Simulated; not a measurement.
# ReTmO6Ba2, r2SCAN: a self-consistent calculation at fixed positions

Program: an electronic-structure code (development build), plane waves with its own PAW datasets. The cell is strained, with displaced atoms. It was generated, and needn't be a real material.

## Input

Lengths are in Å, energies in eV and positions fractional. Keys for the starting density, mixing and convergence are left out.

```yaml
crystal:
  lattice:
    - [0.052499, 4.08212, 4.075239]
    - [4.217329, -0.016825, 4.144563]
    - [4.257999, 4.192114, -0.057495]
  atoms:
    - { symbol: Re, position: [0.994524, 0.006087, 0.967092] }
    - { symbol: Tm, position: [0.485489, 0.481346, 0.500487] }
    - { symbol: O, position: [0.778662, 0.219287, 0.262722] }
    - { symbol: O, position: [0.294598, 0.739792, 0.222765] }
    - { symbol: O, position: [0.268072, 0.773292, 0.699274] }
    - { symbol: O, position: [0.76389, 0.234456, 0.759545] }
    - { symbol: O, position: [0.242566, 0.259733, 0.769329] }
    - { symbol: O, position: [0.685597, 0.787937, 0.292097] }
    - { symbol: Ba, position: [0.222844, 0.267707, 0.241937] }
    - { symbol: Ba, position: [0.786985, 0.746546, 0.729232] }
kpoints:
  mp_grid: { grid: [4, 4, 4], shift: [0.5, 0.0, 0.5] }
magnetization:
  spin_polarized: false
scf:
  occupations: { method: fermi_dirac }
  lower_state_search: standard
hamiltonian:
  pseudopotentials: { kind: paw }
  xc: r2scan
basis:
  ecutwfc: 500
```

## Result

- Free energy: -39151.7967 eV per cell, -3915.1797 eV per atom (its zero depends on the PAW datasets)
- Energy extrapolated to zero smearing: -39151.6309 eV per cell
- Valence electrons: 94
- k-points at the start of the run: 32
- Spin: not polarised

Electrons near each atom are the smooth valence density's integral over a sphere (radii in Å: Re 1.40, Tm 1.40, O 0.95, Ba 1.40). The spheres may overlap, only waves up to 11 Å⁻¹ are summed, and the values aren't ionic charges.

| Atom | Electrons |
|---|---|
| Re 1 | 13.74 |
| Tm 2 | 21.79 |
| O 3 | 5.70 |
| O 4 | 5.71 |
| O 5 | 5.70 |
| O 6 | 5.80 |
| O 7 | 5.77 |
| O 8 | 5.64 |
| Ba 9 | 7.38 |
| Ba 10 | 7.39 |

Long-wave Fourier components of the smooth valence density, as its integral over the cell times exp(-iG·r), in electrons:

| h k l | d, Å | Re | Im |
|---|---|---|---|
| 0 0 1 | 4.889 | -10.3 | 2.14 |
| 0 1 0 | 4.827 | -5.62 | -2.60 |
| 1 1 1 | 4.799 | -9.82 | -1.74 |
| 1 0 0 | 4.719 | -7.98 | -1.79 |
| 0 1 1 | 4.211 | 27.5 | -0.21 |
| 1 0 1 | 4.143 | 28.1 | 4.86 |
| 1 1 0 | 4.137 | 27.9 | 1.42 |
| 1 1 2 | 2.987 | 20.4 | 3.24 |
| 0 1 -1 | 2.974 | 20.3 | -2.36 |
| 1 2 1 | 2.956 | 20.6 | 8.59 |
| 1 0 -1 | 2.946 | 21.7 | -3.98 |
| 1 -1 0 | 2.921 | 20.4 | 7.21 |
| 2 1 1 | 2.884 | 19.8 | 6.02 |
| 0 1 2 | 2.552 | -5.29 | 2.76 |

This state isn't known to be the ground state.
